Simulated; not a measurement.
# Se6B2Tl2, PBE: a self-consistent calculation at fixed positions

Program: an electronic-structure code (development build), plane waves with its own PAW datasets. The cell is strained, with displaced atoms. It was generated, and needn't be a real material.

## Input

Lengths are in Å, energies in eV and positions fractional. Keys for the starting density, mixing and convergence are left out.

```yaml
crystal:
  lattice:
    - [-2.883969, -0.0467, 6.337983]
    - [6.183316, 0.04636, -0.028512]
    - [1.695194, 6.031697, 3.13091]
  atoms:
    - { symbol: Se, position: [0.068496, 0.100174, 0.853713] }
    - { symbol: Se, position: [0.950176, 0.46217, 0.13863] }
    - { symbol: B, position: [0.71296, 0.828738, 0.040572] }
    - { symbol: B, position: [0.765037, 0.327121, 0.969067] }
    - { symbol: Se, position: [0.509071, 0.92438, 0.098426] }
    - { symbol: Se, position: [0.624093, 0.580495, 0.882982] }
    - { symbol: Se, position: [0.665307, 0.54203, 0.372821] }
    - { symbol: Se, position: [0.037106, 0.422415, 0.676524] }
    - { symbol: Tl, position: [0.108087, 0.071607, 0.357906] }
    - { symbol: Tl, position: [0.46295, 0.925519, 0.659053] }
kpoints:
  mp_grid: { grid: [3, 4, 3], shift: [0.5, 0.0, 0.5] }
magnetization:
  spin_polarized: false
scf:
  occupations: { method: fermi_dirac, width: 0.0106 }
  lower_state_search: "off"
hamiltonian:
  pseudopotentials: { kind: paw }
  xc: pbe
basis:
  ecutwfc: 420
```

## Result

- Free energy: -56015.1088 eV per cell, -5601.5109 eV per atom (its zero depends on the PAW datasets)
- Energy extrapolated to zero smearing: -56015.1088 eV per cell
- Valence electrons: 128
- k-points at the start of the run: 19
- Spin: not polarised

Electrons near each atom are the smooth valence density's integral over a sphere (radii in Å: Se 1.40, B 1.15, Tl 1.40). The spheres may overlap, only waves up to 11 Å⁻¹ are summed, and the values aren't ionic charges.

| Atom | Electrons |
|---|---|
| Se 1 | 15.27 |
| Se 2 | 15.02 |
| B 3 | 3.28 |
| B 4 | 2.82 |
| Se 5 | 15.51 |
| Se 6 | 15.10 |
| Se 7 | 14.88 |
| Se 8 | 15.24 |
| Tl 9 | 11.14 |
| Tl 10 | 11.17 |

Long-wave Fourier components of the smooth valence density, as its integral over the cell times exp(-iG·r), in electrons:

| h k l | d, Å | Re | Im |
|---|---|---|---|
| 0 0 1 | 6.031 | 16.0 | 4.83 |
| 1 0 0 | 5.619 | 6.24 | 13.7 |
| 1 0 1 | 5.583 | 6.86 | 14.1 |
| 1 -1 0 | 5.492 | 0.35 | 5.16 |
| 0 1 1 | 5.112 | 8.27 | 6.28 |
| 0 1 0 | 5.071 | -9.28 | -1.05 |
| 1 -1 -1 | 4.096 | 9.84 | 2.45 |
| 1 -1 1 | 4.027 | -16.8 | 11.2 |
| 1 1 1 | 3.530 | -3.67 | -5.27 |
| 1 0 -1 | 3.405 | -11.9 | 2.52 |
| 1 0 2 | 3.381 | -22.6 | 7.61 |
| 2 -1 0 | 3.319 | 12.0 | 10.7 |
| 2 -1 1 | 3.293 | -19.4 | -8.17 |
| 0 1 2 | 3.285 | 7.37 | 3.96 |

This state isn't known to be the ground state.
